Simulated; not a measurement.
# PbVO3, HSE06: a self-consistent calculation at fixed positions

Program: an electronic-structure code (development build), plane waves with its own PAW datasets. The cell is strained, with displaced atoms. It was generated, and needn't be a real material.

## Input

Lengths are in Å, energies in eV and positions fractional. Keys for the starting density, mixing and convergence are left out.

```yaml
crystal:
  lattice:
    - [3.777549, -0.024714, 0.004756]
    - [-0.024714, 3.72355, 0.038855]
    - [0.005847, 0.047771, 4.728356]
  atoms:
    - { symbol: Pb, position: [0.988827, 0.00739, 0.008391] }
    - { symbol: V, position: [0.510459, 0.516917, 0.569683], spin: 2.0 }
    - { symbol: O, position: [0.509462, 0.508998, 0.212842] }
    - { symbol: O, position: [0.511712, 0.989584, 0.69379] }
    - { symbol: O, position: [0.990636, 0.504329, 0.695975] }
kpoints:
  mp_grid: { grid: [5, 5, 4], shift: [0, 0, 0] }
magnetization:
  spin_polarized: true
scf:
  occupations: { method: fermi_dirac }
hamiltonian:
  pseudopotentials: { kind: paw }
  xc: hse06
basis:
  ecutwfc: 420
```

## Result

- Free energy: -16524.9730 eV per cell, -3304.9946 eV per atom (its zero depends on the PAW datasets)
- Energy extrapolated to zero smearing: -16524.9730 eV per cell
- Valence electrons: 45
- k-points at the start of the run: 51
- Spin: collinear
- Total spin moment of the cell: about 1.0 μB

Electrons near each atom are the smooth valence density's integral over a sphere (radii in Å: Pb 1.40, V 1.40, O 0.95). The spheres may overlap, only waves up to 11 Å⁻¹ are summed, and the values aren't ionic charges. The spin moments are the program's own, from other spheres that don't overlap.

| Atom | Electrons | Spin moment, μB |
|---|---|---|
| Pb 1 | 11.91 | 0.00 |
| V 2 | 13.45 | 0.73 |
| O 3 | 5.72 | -0.08 |
| O 4 | 5.78 | 0.01 |
| O 5 | 5.76 | 0.01 |

Long-wave Fourier components of the smooth valence density, as its integral over the cell times exp(-iG·r), in electrons:

| h k l | d, Å | Re | Im |
|---|---|---|---|
| 0 0 1 | 4.728 | -1.48 | 8.73 |
| 1 0 0 | 3.777 | -5.23 | 2.22 |
| 0 1 0 | 3.723 | -5.20 | 1.34 |
| 1 0 1 | 2.955 | 13.2 | 0.41 |
| 0 1 1 | 2.954 | 13.0 | -0.70 |
| 1 0 -1 | 2.947 | 14.2 | -0.66 |
| 0 1 -1 | 2.896 | 13.9 | -1.67 |
| 1 -1 0 | 2.669 | 9.83 | 1.27 |
| 1 1 0 | 2.634 | 9.55 | -1.72 |
| 0 0 2 | 2.364 | 0.84 | -12.3 |
| 1 -1 -1 | 2.337 | 3.05 | 8.34 |
| 1 1 1 | 2.317 | 3.03 | -6.92 |
| 1 -1 1 | 2.312 | 2.43 | -7.61 |
| 1 1 -1 | 2.285 | 2.60 | 8.95 |

This state isn't known to be the ground state. A hybrid can settle in a wrong state on a partly filled d or f shell, so these values are doubtful.
